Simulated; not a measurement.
# Te2NiV2O10, PBE: a self-consistent calculation at fixed positions

Program: an electronic-structure code (development build), plane waves with its own PAW datasets. The cell is disordered. It was generated, and needn't be a real material.

## Input

Lengths are in Å, energies in eV and positions fractional. Keys for the starting density, mixing and convergence are left out.

```yaml
crystal:
  lattice:
    - [5.453712, 1.081137, -1.141465]
    - [-1.021668, 5.829424, 1.225519]
    - [-0.268712, -0.385197, 5.857448]
  atoms:
    - { symbol: Te, position: [0.466051, 0.759403, 0.867385] }
    - { symbol: Te, position: [0.262258, 0.985413, 0.183438] }
    - { symbol: Ni, position: [0.421486, 0.564736, 0.455989] }
    - { symbol: V, position: [0.936868, 0.86361, 0.633871] }
    - { symbol: V, position: [0.658138, 0.323213, 0.18015] }
    - { symbol: O, position: [0.04673, 0.528978, 0.201372] }
    - { symbol: O, position: [0.289301, 0.232831, 0.806054] }
    - { symbol: O, position: [0.68271, 0.905451, 0.217496] }
    - { symbol: O, position: [0.085637, 0.20343, 0.411152] }
    - { symbol: O, position: [0.637559, 0.293871, 0.752297] }
    - { symbol: O, position: [0.888536, 0.802457, 0.048932] }
    - { symbol: O, position: [0.221341, 0.446334, 0.990204] }
    - { symbol: O, position: [0.878137, 0.498717, 0.880047] }
    - { symbol: O, position: [0.985082, 0.468785, 0.521101] }
    - { symbol: O, position: [0.420769, 0.097833, 0.576378] }
kpoints:
  mp_grid: { grid: [4, 3, 3], shift: [0.5, 0.0, 0.0] }
magnetization:
  spin_polarized: false
scf:
  occupations: { method: fermi_dirac }
  lower_state_search: "off"
hamiltonian:
  pseudopotentials: { kind: paw }
  xc: pbe
basis:
  ecutwfc: 420
```

## Result

- Free energy: -31260.7659 eV per cell, -2084.0511 eV per atom (its zero depends on the PAW datasets)
- Energy extrapolated to zero smearing: -31260.4898 eV per cell
- Valence electrons: 136
- k-points at the start of the run: 18
- Spin: not polarised

Electrons near each atom are the smooth valence density's integral over a sphere (radii in Å: Te 1.40, Ni 1.38, V 1.40, O 0.95). The spheres may overlap, only waves up to 11 Å⁻¹ are summed, and the values aren't ionic charges.

| Atom | Electrons |
|---|---|
| Te 1 | 13.91 |
| Te 2 | 13.84 |
| Ni 3 | 17.06 |
| V 4 | 11.40 |
| V 5 | 11.46 |
| O 6 | 5.30 |
| O 7 | 5.29 |
| O 8 | 5.44 |
| O 9 | 5.36 |
| O 10 | 5.30 |
| O 11 | 5.41 |
| O 12 | 5.34 |
| O 13 | 5.32 |
| O 14 | 5.27 |
| O 15 | 5.37 |

Long-wave Fourier components of the smooth valence density, as its integral over the cell times exp(-iG·r), in electrons:

| h k l | d, Å | Re | Im |
|---|---|---|---|
| 0 1 0 | 5.977 | -8.63 | 6.76 |
| 0 0 1 | 5.618 | 0.27 | -5.66 |
| 1 0 0 | 5.484 | -11.6 | -10.9 |
| 1 0 -1 | 4.552 | 3.08 | 6.62 |
| 0 1 1 | 4.430 | -0.78 | 1.68 |
| 1 1 0 | 4.080 | 1.78 | -3.66 |
| 1 -1 0 | 4.003 | 3.92 | -3.04 |
| 0 1 -1 | 3.824 | 10.4 | 4.44 |
| 1 -1 -1 | 3.816 | -10.2 | -13.8 |
| 1 0 1 | 3.501 | -2.96 | 3.74 |
| 1 1 -1 | 3.454 | -6.87 | -0.38 |
| 1 1 1 | 3.167 | -14.6 | -9.91 |
| 0 2 0 | 2.989 | 6.70 | 11.9 |
| 1 -1 1 | 2.893 | -12.8 | -2.88 |

This state isn't known to be the ground state.
